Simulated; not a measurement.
# O3PbTi, PBE: a self-consistent calculation at fixed positions

Program: an electronic-structure code (development build), plane waves with its own PAW datasets. The cell is strained, with displaced atoms. It was generated, and needn't be a real material.

## Input

Lengths are in Å, energies in eV and positions fractional. Keys for the starting density, mixing and convergence are left out.

```yaml
crystal:
  lattice:
    - [3.85599222, 0.00018771, 2.246e-05]
    - [0.00018771, 3.85557863, -4.98e-05]
    - [2.379e-05, -5.275e-05, 4.08375142]
  atoms:
    - { symbol: O, position: [0.50263753, 0.01672974, 0.62485994] }
    - { symbol: O, position: [0.99208781, 0.4795471, 0.60846797] }
    - { symbol: O, position: [0.48647721, 0.52672002, 0.14220451] }
    - { symbol: Pb, position: [0.98710084, 0.99176244, 0.97378541] }
    - { symbol: Ti, position: [0.4937638, 0.5055665, 0.52178622] }
kpoints:
  mp_grid: { grid: [5, 5, 5], shift: [0.0, 0.0, 0.5] }
magnetization:
  spin_polarized: false
scf:
  occupations: { method: fermi_dirac, width: 0.0801 }
  lower_state_search: "off"
hamiltonian:
  pseudopotentials: { kind: paw }
  xc: pbe
basis:
  ecutwfc: 420
```

## Result

- Free energy: -16111.4839 eV per cell, -3222.2968 eV per atom (its zero depends on the PAW datasets)
- Energy extrapolated to zero smearing: -16111.4839 eV per cell
- Valence electrons: 44
- k-points at the start of the run: 63
- Spin: not polarised

Electrons near each atom are the smooth valence density's integral over a sphere (radii in Å: O 0.95, Pb 1.40, Ti 1.40). The spheres may overlap, only waves up to 11 Å⁻¹ are summed, and the values aren't ionic charges.

| Atom | Electrons |
|---|---|
| O 1 | 5.75 |
| O 2 | 5.75 |
| O 3 | 5.92 |
| Pb 4 | 11.94 |
| Ti 5 | 13.04 |

Long-wave Fourier components of the smooth valence density, as the integral over the cell of the density times exp(-iG·r), in electrons:

| h k l | d, Å | Re | Im |
|---|---|---|---|
| 0 0 1 | 4.084 | -3.74 | 5.61 |
| 1 0 0 | 3.856 | -4.36 | 0.32 |
| 0 1 0 | 3.856 | -4.27 | 0.43 |
| 1 0 1 | 2.804 | 10.1 | 3.54 |
| 1 0 -1 | 2.804 | 11.2 | -2.80 |
| 0 1 -1 | 2.804 | 10.1 | -2.49 |
| 0 1 1 | 2.804 | 12.5 | 5.12 |
| 1 1 0 | 2.727 | 9.21 | 0.34 |
| 1 -1 0 | 2.726 | 9.05 | 1.69 |
| 1 1 -1 | 2.268 | 7.32 | 6.59 |
| 1 1 1 | 2.268 | 6.80 | -5.26 |
| 1 -1 1 | 2.268 | 7.77 | -5.59 |
| 1 -1 -1 | 2.267 | 6.43 | 6.17 |
| 0 0 2 | 2.042 | 8.86 | -9.21 |

This state isn't known to be the ground state.
